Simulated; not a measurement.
# Ir2Mo2, PBE: a self-consistent calculation at fixed positions

Program: an electronic-structure code (development build), plane waves with its own PAW datasets. The cell matches entry 1523679 of the Crystallography Open Database, at 1.026 times its volume per atom.

## Input

Lengths are in Å, energies in eV and positions fractional. Keys for the starting density, mixing and convergence are left out.

```yaml
crystal:
  lattice:
    - [4.466966, 0.0, 0.0]
    - [0.0, 2.775591, 0.0]
    - [0.0, 0.0, 4.845181]
  atoms:
    - { symbol: Ir, position: [0.25, 0.5, 0.667] }
    - { symbol: Ir, position: [0.75, 0.5, 0.333] }
    - { symbol: Mo, position: [0.25, 0.0, 0.167] }
    - { symbol: Mo, position: [0.75, 0.0, 0.833] }
kpoints:
  mp_grid: { grid: [4, 6, 4], shift: [0.5, 0.0, 0.5] }
magnetization:
  spin_polarized: false
scf:
  occupations: { method: fermi_dirac }
  lower_state_search: "off"
hamiltonian:
  pseudopotentials: { kind: paw }
  xc: pbe
basis:
  ecutwfc: 420
```

## Result

- Free energy: -33784.0226 eV per cell, -8446.0056 eV per atom (its zero depends on the PAW datasets)
- Energy extrapolated to zero smearing: -33783.9609 eV per cell
- Valence electrons: 62
- k-points at the start of the run: 16
- Spin: not polarised

Electrons near each atom are the smooth valence density's integral over a sphere (radii in Å: Ir 1.40, Mo 1.40). The spheres may overlap, only waves up to 11 Å⁻¹ are summed, and the values aren't ionic charges.

| Atom | Electrons |
|---|---|
| Ir 1 | 16.18 |
| Ir 2 | 16.18 |
| Mo 3 | 12.84 |
| Mo 4 | 12.84 |

Long-wave Fourier components of the smooth valence density, as its integral over the cell times exp(-iG·r), in electrons:

| h k l | d, Å | Re | Im |
|---|---|---|---|
| 0 0 1 | 4.845 | -2.70 | 0.00 |
| 1 0 1 | 3.284 | 4.12 | 0.00 |
| 1 0 -1 | 3.284 | -4.12 | 0.00 |
| 0 1 0 | 2.776 | -4.21 | 0.00 |
| 0 0 2 | 2.423 | -13.7 | 0.00 |
| 0 1 1 | 2.408 | 13.4 | 0.00 |
| 0 1 -1 | 2.408 | 13.4 | 0.00 |
| 2 0 0 | 2.233 | -24.0 | 0.00 |
| 1 0 2 | 2.130 | -19.2 | 0.00 |
| 1 0 -2 | 2.130 | 19.2 | 0.00 |
| 1 1 1 | 2.120 | -19.1 | 0.00 |
| 1 1 -1 | 2.120 | 19.1 | 0.00 |
| 1 -1 1 | 2.120 | -19.1 | 0.00 |
| 1 -1 -1 | 2.120 | 19.1 | 0.00 |

This state isn't known to be the ground state.
